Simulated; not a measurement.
# B4COCl6, PBE: a self-consistent calculation at fixed positions

Program: an electronic-structure code (development build), plane waves with its own PAW datasets. The cell is strained, with displaced atoms. It was generated, and needn't be a real material.

## Input

Lengths are in Å, energies in eV and positions fractional. Keys for the starting density, mixing and convergence are left out.

```yaml
crystal:
  lattice:
    - [5.775681, 3.555341, 2.641898]
    - [-5.640588, 3.18757, 2.81219]
    - [-0.250953, -6.423654, 2.320663]
  atoms:
    - { symbol: B, position: [0.314009, 0.304708, 0.306398] }
    - { symbol: B, position: [0.315481, 0.32126, 0.055818] }
    - { symbol: B, position: [0.073734, 0.314071, 0.310883] }
    - { symbol: B, position: [0.31314, 0.071201, 0.315042] }
    - { symbol: C, position: [0.493701, 0.502545, 0.49416] }
    - { symbol: O, position: [0.65329, 0.642945, 0.656107] }
    - { symbol: Cl, position: [0.108406, 0.117761, 0.793688] }
    - { symbol: Cl, position: [0.786941, 0.114731, 0.120063] }
    - { symbol: Cl, position: [0.117659, 0.798744, 0.103116] }
    - { symbol: Cl, position: [0.543079, 0.537367, 0.093009] }
    - { symbol: Cl, position: [0.08319, 0.547709, 0.54722] }
    - { symbol: Cl, position: [0.534348, 0.086922, 0.544527] }
kpoints:
  mp_grid: { grid: [3, 3, 3], shift: [0.5, 0.0, 0.5] }
magnetization:
  spin_polarized: false
scf:
  occupations: { method: fermi_dirac, width: 0.1492 }
  lower_state_search: "off"
hamiltonian:
  pseudopotentials: { kind: paw }
  xc: pbe
basis:
  ecutwfc: 420
```

## Result

- Free energy: -7923.7751 eV per cell, -660.3146 eV per atom (its zero depends on the PAW datasets)
- Energy extrapolated to zero smearing: -7923.7751 eV per cell
- Valence electrons: 64
- k-points at the start of the run: 14
- Spin: not polarised

Electrons near each atom are the smooth valence density's integral over a sphere (radii in Å: B 1.15, C 1.06, O 0.95, Cl 1.28). The spheres may overlap, only waves up to 11 Å⁻¹ are summed, and the values aren't ionic charges.

| Atom | Electrons |
|---|---|
| B 1 | 3.80 |
| B 2 | 3.16 |
| B 3 | 2.73 |
| B 4 | 3.21 |
| C 5 | 4.73 |
| O 6 | 5.85 |
| Cl 7 | 6.33 |
| Cl 8 | 6.23 |
| Cl 9 | 6.26 |
| Cl 10 | 6.29 |
| Cl 11 | 6.20 |
| Cl 12 | 6.35 |

Long-wave Fourier components of the smooth valence density, as its integral over the cell times exp(-iG·r), in electrons:

| h k l | d, Å | Re | Im |
|---|---|---|---|
| 0 1 0 | 6.238 | -3.23 | -5.53 |
| 1 0 0 | 6.198 | -3.24 | -5.40 |
| 0 0 1 | 5.835 | -2.66 | -4.74 |
| 1 0 -1 | 5.817 | 8.79 | -0.93 |
| 1 -1 0 | 5.697 | 8.96 | -0.87 |
| 0 1 -1 | 5.492 | 9.29 | 0.30 |
| 1 1 -1 | 4.293 | 6.99 | 4.24 |
| 1 -1 -1 | 4.216 | 6.48 | -3.19 |
| 1 -1 1 | 3.949 | 6.41 | 3.60 |
| 1 1 0 | 3.710 | 2.10 | 0.45 |
| 0 1 1 | 3.604 | 1.57 | 0.05 |
| 1 0 1 | 3.508 | 1.99 | 0.89 |
| 2 0 -1 | 3.496 | -15.0 | 0.02 |
| 1 -2 0 | 3.391 | -14.7 | -1.04 |

This state isn't known to be the ground state.
